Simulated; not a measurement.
# Mo4Se8Ga, a composed functional: a self-consistent calculation at fixed positions

Program: an electronic-structure code (development build), plane waves with its own PAW datasets. The cell matches entry 4003991 of the Crystallography Open Database, at 0.970 times its volume per atom.

## Input

Lengths are in Å, energies in eV and positions fractional. Keys for the starting density, mixing and convergence are left out.

```yaml
crystal:
  lattice:
    - [3.57396, 2.063421, 5.755075]
    - [-3.57396, 2.063421, 5.755075]
    - [0.0, -4.126852, 5.755075]
  atoms:
    - { symbol: Mo, position: [0.4018, 0.4018, 0.4018] }
    - { symbol: Mo, position: [0.3974, 0.8061, 0.3974] }
    - { symbol: Mo, position: [0.3974, 0.3974, 0.8061] }
    - { symbol: Mo, position: [0.8061, 0.3974, 0.3974] }
    - { symbol: Se, position: [0.6355, 0.6355, 0.6355] }
    - { symbol: Se, position: [0.639, 0.0904, 0.639] }
    - { symbol: Se, position: [0.639, 0.639, 0.0904] }
    - { symbol: Se, position: [0.0904, 0.639, 0.639] }
    - { symbol: Se, position: [0.1366, 0.1366, 0.1366] }
    - { symbol: Se, position: [0.1384, 0.5905, 0.1384] }
    - { symbol: Se, position: [0.1384, 0.1384, 0.5905] }
    - { symbol: Se, position: [0.5905, 0.1384, 0.1384] }
    - { symbol: Ga, position: [0.0, 0.0, 0.0] }
kpoints:
  mp_grid: { grid: [3, 3, 3], shift: [0.5, 0.5, 0.5] }
magnetization:
  spin_polarized: false
scf:
  occupations: { method: fermi_dirac, width: 0.1118 }
  lower_state_search: "off"
hamiltonian:
  pseudopotentials: { kind: paw }
  xc: { exchange: rpw86, correlation: pbe }
basis:
  ecutwfc: 420
```

## Result

- Free energy: -67828.0250 eV per cell, -5217.5404 eV per atom (its zero depends on the PAW datasets)
- Energy extrapolated to zero smearing: -67827.8986 eV per cell
- Valence electrons: 197
- k-points at the start of the run: 6
- Spin: not polarised

Electrons near each atom are the smooth valence density's integral over a sphere (radii in Å: Mo 1.40, Se 1.40, Ga 1.40). The spheres may overlap, only waves up to 11 Å⁻¹ are summed, and the values aren't ionic charges.

| Atom | Electrons |
|---|---|
| Mo 1 | 12.91 |
| Mo 2 | 12.92 |
| Mo 3 | 12.92 |
| Mo 4 | 12.92 |
| Se 5 | 15.37 |
| Se 6 | 15.35 |
| Se 7 | 15.35 |
| Se 8 | 15.35 |
| Se 9 | 15.24 |
| Se 10 | 15.21 |
| Se 11 | 15.21 |
| Se 12 | 15.21 |
| Ga 13 | 12.32 |

Long-wave Fourier components of the smooth valence density, as its integral over the cell times exp(-iG·r), in electrons:

| h k l | d, Å | Re | Im |
|---|---|---|---|
| 0 0 1 | 5.827 | -12.8 | -9.83 |
| 0 1 0 | 5.827 | -12.8 | -9.83 |
| 1 0 0 | 5.827 | -12.8 | -9.83 |
| 1 1 1 | 5.755 | -14.0 | 9.94 |
| 0 1 1 | 5.031 | 8.69 | 0.08 |
| 1 0 1 | 5.031 | 8.69 | 0.08 |
| 1 1 0 | 5.031 | 8.69 | 0.08 |
| 0 1 -1 | 3.574 | 14.9 | 0.00 |
| 1 0 -1 | 3.574 | 14.9 | 0.00 |
| 1 -1 0 | 3.574 | 14.9 | 0.00 |
| 1 1 2 | 3.541 | 15.0 | -0.76 |
| 1 2 1 | 3.541 | 15.0 | -0.76 |
| 2 1 1 | 3.541 | 15.0 | -0.76 |
| 1 1 -1 | 3.047 | 15.8 | 10.7 |

This state isn't known to be the ground state.
